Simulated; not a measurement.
# HGa2Ca, a composed functional: a self-consistent calculation at fixed positions

Program: an electronic-structure code (development build), plane waves with its own PAW datasets. The cell is a known structure type with other elements put in, then strained and with its atoms displaced. It was generated, and needn't be a real material.

## Input

Lengths are in Å, energies in eV and positions fractional. Keys for the starting density, mixing and convergence are left out.

```yaml
crystal:
  lattice:
    - [1.956603, 3.526716, -0.071261]
    - [-2.03402, 3.571413, -0.066356]
    - [-0.005557, -0.090011, 4.724042]
  atoms:
    - { symbol: H, position: [0.666002, 0.658152, 0.970781] }
    - { symbol: Ga, position: [0.32543, 0.341945, 0.45748] }
    - { symbol: Ga, position: [0.678758, 0.676594, 0.62372] }
    - { symbol: Ca, position: [0.998831, 0.00031, 0.99848] }
kpoints:
  mp_grid: { grid: [3, 3, 2], shift: [0, 0, 0] }
magnetization:
  spin_polarized: false
scf:
  occupations: { method: methfessel_paxton, width: 0.1084 }
hamiltonian:
  pseudopotentials: { kind: paw }
  xc: { preset: r2scan0, exx: 0.365 }
basis:
  ecutwfc: 500
```

## Result

The hybrid ran on the mesh above. Its free energy and density were then corrected to a 5×5×4 mesh, by adding the change that an r2SCAN run showed between the two meshes.

- Free energy: -9415.5155 eV per cell, -2353.8789 eV per atom (its zero depends on the PAW datasets)
- Valence electrons: 37
- k-points at the start of the run: 10
- Spin: not polarised

Electrons near each atom are the smooth valence density's integral over a sphere (radii in Å: H 0.66, Ga 1.40, Ca 1.40). The spheres may overlap, only waves up to 11 Å⁻¹ are summed, and the values aren't ionic charges.

| Atom | Electrons |
|---|---|
| H 1 | 0.69 |
| Ga 2 | 12.18 |
| Ga 3 | 12.37 |
| Ca 4 | 8.45 |

Long-wave Fourier components of the smooth valence density, as its integral over the cell times exp(-iG·r), in electrons:

| h k l | d, Å | Re | Im |
|---|---|---|---|
| 0 0 1 | 4.721 | -10.2 | 5.02 |
| 1 1 0 | 3.546 | -5.08 | 0.19 |
| 0 1 0 | 3.511 | -3.96 | 1.15 |
| 1 0 0 | 3.445 | -2.91 | 0.77 |
| 1 1 -1 | 2.889 | 6.15 | -0.37 |
| 0 1 -1 | 2.840 | 20.0 | 3.49 |
| 1 0 -1 | 2.812 | 19.2 | 4.06 |
| 0 1 1 | 2.796 | 4.68 | 0.55 |
| 1 1 1 | 2.785 | 19.8 | -5.54 |
| 1 0 1 | 2.755 | 3.65 | 0.88 |
| 0 0 2 | 2.361 | 11.8 | -3.61 |
| 1 2 0 | 2.054 | 18.2 | -1.75 |
| 2 1 0 | 2.014 | 17.8 | -1.08 |
| 1 1 -2 | 2.001 | 8.75 | 2.17 |

This state isn't known to be the ground state.
